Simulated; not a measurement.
# I2Sb2Te2, a composed functional: a self-consistent calculation at fixed positions

Program: an electronic-structure code (development build), plane waves with its own PAW datasets. The cell is a crystal's, with a point defect. It was generated, and needn't be a real material.

## Input

Lengths are in Å, energies in eV and positions fractional. Keys for the starting density, mixing and convergence are left out.

```yaml
crystal:
  lattice:
    - [7.452793, 0.078892, 0.118244]
    - [0.526362, 5.981893, 4.127889]
    - [-1.109094, -0.90942, 3.919941]
  atoms:
    - { symbol: I, position: [0.771865, 0.466554, 0.723988] }
    - { symbol: Sb, position: [0.228838, 0.483463, 0.467718] }
    - { symbol: Te, position: [0.099173, 0.250069, 0.919015] }
    - { symbol: Te, position: [0.944402, 0.735878, 0.12225] }
    - { symbol: I, position: [0.626509, 0.178678, 0.153062] }
    - { symbol: Sb, position: [0.375682, 0.783429, 0.745246] }
kpoints:
  mp_grid: { grid: [3, 3, 5], shift: [0.5, 0.5, 0.5] }
magnetization:
  spin_polarized: false
scf:
  occupations: { method: methfessel_paxton, width: 0.0746 }
  lower_state_search: "off"
hamiltonian:
  pseudopotentials: { kind: paw }
  xc: { exchange: rpw86, correlation: vwn5 }
basis:
  ecutwfc: 420
```

## Result

- Free energy: -42618.5555 eV per cell, -7103.0926 eV per atom (its zero depends on the PAW datasets)
- Energy extrapolated to zero smearing: -42618.5553 eV per cell
- Valence electrons: 96
- k-points at the start of the run: 23
- Spin: not polarised

Electrons near each atom are the smooth valence density's integral over a sphere (radii in Å: I 1.40, Sb 1.40, Te 1.40). The spheres may overlap, only waves up to 11 Å⁻¹ are summed, and the values aren't ionic charges.

| Atom | Electrons |
|---|---|
| I 1 | 15.18 |
| Sb 2 | 13.40 |
| Te 3 | 14.31 |
| Te 4 | 14.25 |
| I 5 | 15.13 |
| Sb 6 | 12.93 |

Long-wave Fourier components of the smooth valence density, as its integral over the cell times exp(-iG·r), in electrons:

| h k l | d, Å | Re | Im |
|---|---|---|---|
| 1 0 0 | 7.078 | 8.64 | -0.15 |
| 0 1 0 | 6.742 | -19.7 | -5.22 |
| 1 1 0 | 5.428 | -3.65 | 2.24 |
| 1 -1 0 | 4.473 | -16.4 | -0.72 |
| 0 1 1 | 3.959 | 10.8 | -17.9 |
| 1 0 -1 | 3.826 | 2.75 | 12.5 |
| 1 -1 -1 | 3.806 | 10.1 | -8.47 |
| 0 0 1 | 3.751 | 12.0 | 7.82 |
| 2 0 0 | 3.539 | -9.18 | -4.30 |
| 2 1 0 | 3.414 | -16.8 | 4.23 |
| 0 2 0 | 3.371 | -16.6 | -0.09 |
| 1 2 0 | 3.298 | 3.02 | 6.71 |
| 1 1 1 | 3.187 | 34.3 | 1.69 |
| 0 2 1 | 3.154 | -44.9 | -2.04 |

This state isn't known to be the ground state.
